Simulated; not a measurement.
# N6H8C2, PBE: a self-consistent calculation at fixed positions

Program: an electronic-structure code (development build), plane waves with its own PAW datasets. The cell is a known structure type with other elements put in, then strained and with its atoms displaced. It was generated, and needn't be a real material.

## Input

Lengths are in Å, energies in eV and positions fractional. Keys for the starting density, mixing and convergence are left out.

```yaml
crystal:
  lattice:
    - [5.550434, -0.025204, 0.055411]
    - [-0.025204, 5.529438, 0.016893]
    - [0.04655, 0.014191, 4.660416]
  atoms:
    - { symbol: "N", position: [0.99625, 0.497161, 0.588303] }
    - { symbol: "N", position: [0.502177, 0.994586, 0.401954] }
    - { symbol: "N", position: [0.150196, 0.634431, 0.193302] }
    - { symbol: "N", position: [0.646833, 0.848613, 0.810444] }
    - { symbol: "N", position: [0.859648, 0.380405, 0.179799] }
    - { symbol: "N", position: [0.383318, 0.156203, 0.81795] }
    - { symbol: H, position: [0.244463, 0.768509, 0.309066] }
    - { symbol: H, position: [0.756099, 0.726089, 0.73448] }
    - { symbol: H, position: [0.741675, 0.239569, 0.297408] }
    - { symbol: H, position: [0.236898, 0.2535, 0.734907] }
    - { symbol: H, position: [0.135765, 0.62826, 0.956705] }
    - { symbol: H, position: [0.617085, 0.857989, 0.027874] }
    - { symbol: H, position: [0.869343, 0.338684, 0.978465] }
    - { symbol: H, position: [0.363023, 0.130291, 0.027322] }
    - { symbol: C, position: [0.009816, 0.495289, 0.346281] }
    - { symbol: C, position: [0.506848, 0.007933, 0.667799] }
kpoints:
  mp_grid: { grid: [3, 3, 4], shift: [0.0, 0.5, 0.5] }
magnetization:
  spin_polarized: false
scf:
  occupations: { method: fermi_dirac }
  lower_state_search: "off"
hamiltonian:
  pseudopotentials: { kind: paw }
  xc: pbe
basis:
  ecutwfc: 420
```

## Result

- Free energy: -2928.7718 eV per cell, -183.0482 eV per atom (its zero depends on the PAW datasets)
- Energy extrapolated to zero smearing: -2928.6792 eV per cell
- Valence electrons: 46
- k-points at the start of the run: 18
- Spin: not polarised

Electrons near each atom are the smooth valence density's integral over a sphere (radii in Å: N 1.02, H 0.66, C 1.06). The spheres may overlap, only waves up to 11 Å⁻¹ are summed, and the values aren't ionic charges.

| Atom | Electrons |
|---|---|
| N 1 | 5.44 |
| N 2 | 5.16 |
| N 3 | 5.60 |
| N 4 | 5.63 |
| N 5 | 5.63 |
| N 6 | 5.74 |
| H 7 | 0.87 |
| H 8 | 1.02 |
| H 9 | 0.76 |
| H 10 | 0.87 |
| H 11 | 0.79 |
| H 12 | 0.94 |
| H 13 | 1.04 |
| H 14 | 1.00 |
| C 15 | 6.26 |
| C 16 | 5.75 |

Long-wave Fourier components of the smooth valence density, as its integral over the cell times exp(-iG·r), in electrons:

| h k l | d, Å | Re | Im |
|---|---|---|---|
| 1 0 0 | 5.549 | -0.56 | 0.49 |
| 0 1 0 | 5.529 | -1.18 | -0.03 |
| 0 0 1 | 4.660 | -1.23 | -0.03 |
| 1 -1 0 | 3.935 | -20.8 | 0.14 |
| 1 1 0 | 3.899 | -21.2 | 0.67 |
| 1 0 1 | 3.604 | -1.54 | -8.50 |
| 0 1 1 | 3.574 | 0.44 | 8.10 |
| 0 1 -1 | 3.552 | -0.43 | -8.72 |
| 1 0 -1 | 3.534 | 0.25 | 8.79 |
| 1 -1 1 | 3.021 | 5.47 | 9.44 |
| 1 1 1 | 3.018 | 3.86 | -9.15 |
| 1 -1 -1 | 2.992 | 5.02 | -10.1 |
| 1 1 -1 | 2.963 | 5.19 | 8.96 |
| 2 0 0 | 2.775 | 6.03 | -0.17 |

This state isn't known to be the ground state.
